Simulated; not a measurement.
# Ag4Ce2, a composed functional: a self-consistent calculation at fixed positions

Program: an electronic-structure code (development build), plane waves with its own PAW datasets. The cell is a known structure type with other elements put in, at an estimated volume. It was generated, and needn't be a real material.

## Input

Lengths are in Å, energies in eV and positions fractional. Keys for the starting density, mixing and convergence are left out.

```yaml
crystal:
  lattice:
    - [-2.40792, 3.832016, 4.098355]
    - [4.815839, 0.0, 0.0]
    - [2.40792, 3.832016, -4.098355]
  atoms:
    - { symbol: Ag, position: [0.2158, 0.1648, 0.8862] }
    - { symbol: Ag, position: [0.6138, 0.1648, 0.2842] }
    - { symbol: Ag, position: [0.7842, 0.8352, 0.1138] }
    - { symbol: Ag, position: [0.3862, 0.8352, 0.7158] }
    - { symbol: Ce, position: [0.7877, 0.5377, 0.7123] }
    - { symbol: Ce, position: [0.2123, 0.4623, 0.2877] }
kpoints:
  mp_grid: { grid: [3, 4, 3], shift: [0.0, 0.0, 0.0] }
magnetization:
  spin_polarized: false
scf:
  occupations: { method: fermi_dirac }
  lower_state_search: standard
hamiltonian:
  pseudopotentials: { kind: paw }
  xc: { exchange: r2scan, correlation: pbesol }
basis:
  ecutwfc: 500
```

## Result

- Free energy: -43650.0908 eV per cell, -7275.0151 eV per atom (its zero depends on the PAW datasets)
- Energy extrapolated to zero smearing: -43649.8125 eV per cell
- Valence electrons: 100
- k-points at the start of the run: 14
- Spin: not polarised

Electrons near each atom are the smooth valence density's integral over a sphere (radii in Å: Ag 1.40, Ce 1.40). The spheres may overlap, only waves up to 11 Å⁻¹ are summed, and the values aren't ionic charges.

| Atom | Electrons |
|---|---|
| Ag 1 | 18.13 |
| Ag 2 | 18.13 |
| Ag 3 | 18.13 |
| Ag 4 | 18.13 |
| Ce 5 | 9.20 |
| Ce 6 | 9.20 |

Long-wave Fourier components of the smooth valence density, as its integral over the cell times exp(-iG·r), in electrons:

| h k l | d, Å | Re | Im |
|---|---|---|---|
| 0 0 1 | 5.598 | 14.1 | 0.00 |
| 1 0 0 | 5.598 | -14.1 | 0.00 |
| 1 -1 -1 | 4.152 | 17.7 | 0.00 |
| 0 1 0 | 4.152 | 17.7 | 0.00 |
| 1 0 -1 | 4.098 | -16.9 | 0.00 |
| 1 0 1 | 3.832 | 34.5 | 0.00 |
| 0 1 -1 | 2.891 | 17.4 | 0.00 |
| 1 1 0 | 2.891 | -17.4 | 0.00 |
| 1 -1 -2 | 2.891 | 17.4 | 0.00 |
| 2 -1 -1 | 2.891 | -17.4 | 0.00 |
| 0 1 2 | 2.816 | 27.6 | 0.00 |
| 1 1 1 | 2.816 | 27.6 | 0.00 |
| 1 -1 1 | 2.816 | 27.6 | 0.00 |
| 2 -1 0 | 2.816 | 27.6 | 0.00 |

This state isn't known to be the ground state.
